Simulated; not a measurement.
# NClSr2, a composed functional: a self-consistent calculation at fixed positions

Program: an electronic-structure code (development build), plane waves with its own PAW datasets. The cell is strained, with displaced atoms. It was generated, and needn't be a real material.

## Input

Lengths are in Å, energies in eV and positions fractional. Keys for the starting density, mixing and convergence are left out.

```yaml
crystal:
  lattice:
    - [2.013883, 3.41011, 0.000137]
    - [-1.941321, 3.368215, -0.030469]
    - [0.03064, -2.290813, 7.144311]
  atoms:
    - { symbol: "N", position: [0.533776, 0.461123, 0.516626] }
    - { symbol: Cl, position: [0.003057, 0.008407, 0.019077] }
    - { symbol: Sr, position: [0.239978, 0.208418, 0.689744] }
    - { symbol: Sr, position: [0.788445, 0.772102, 0.33152] }
kpoints:
  mp_grid: { grid: [5, 5, 3], shift: [0.5, 0.0, 0.0] }
magnetization:
  spin_polarized: false
scf:
  occupations: { method: gaussian, width: 0.1179 }
  lower_state_search: "off"
hamiltonian:
  pseudopotentials: { kind: paw }
  xc: { exchange: r2scan, correlation: pbe }
basis:
  ecutwfc: 500
```

## Result

- Free energy: -8584.5859 eV per cell, -2146.1465 eV per atom (its zero depends on the PAW datasets)
- Energy extrapolated to zero smearing: -8584.5859 eV per cell
- Valence electrons: 32
- k-points at the start of the run: 38
- Spin: not polarised

Electrons near each atom are the smooth valence density's integral over a sphere (radii in Å: N 1.02, Cl 1.28, Sr 1.40). The spheres may overlap, only waves up to 11 Å⁻¹ are summed, and the values aren't ionic charges.

| Atom | Electrons |
|---|---|
| N 1 | 4.76 |
| Cl 2 | 6.26 |
| Sr 3 | 8.12 |
| Sr 4 | 8.11 |

Long-wave Fourier components of the smooth valence density, as its integral over the cell times exp(-iG·r), in electrons:

| h k l | d, Å | Re | Im |
|---|---|---|---|
| 0 0 1 | 7.133 | -5.97 | 0.26 |
| 0 0 2 | 3.567 | 1.39 | -0.99 |
| 1 0 0 | 3.409 | 1.82 | 0.65 |
| 1 1 -1 | 3.352 | 1.09 | -0.32 |
| 0 1 0 | 3.333 | 2.24 | -1.07 |
| 1 0 -1 | 3.273 | -1.99 | 0.21 |
| 0 1 -1 | 3.243 | -2.21 | 0.32 |
| 1 1 0 | 3.222 | -1.75 | 0.10 |
| 1 0 1 | 2.910 | 14.1 | -2.75 |
| 1 1 -2 | 2.874 | 14.3 | 2.21 |
| 0 1 1 | 2.837 | 13.6 | -0.10 |
| 0 1 -2 | 2.678 | 5.09 | 0.18 |
| 1 0 -2 | 2.673 | 5.10 | 0.89 |
| 1 1 1 | 2.645 | 5.36 | -0.86 |

This state isn't known to be the ground state.
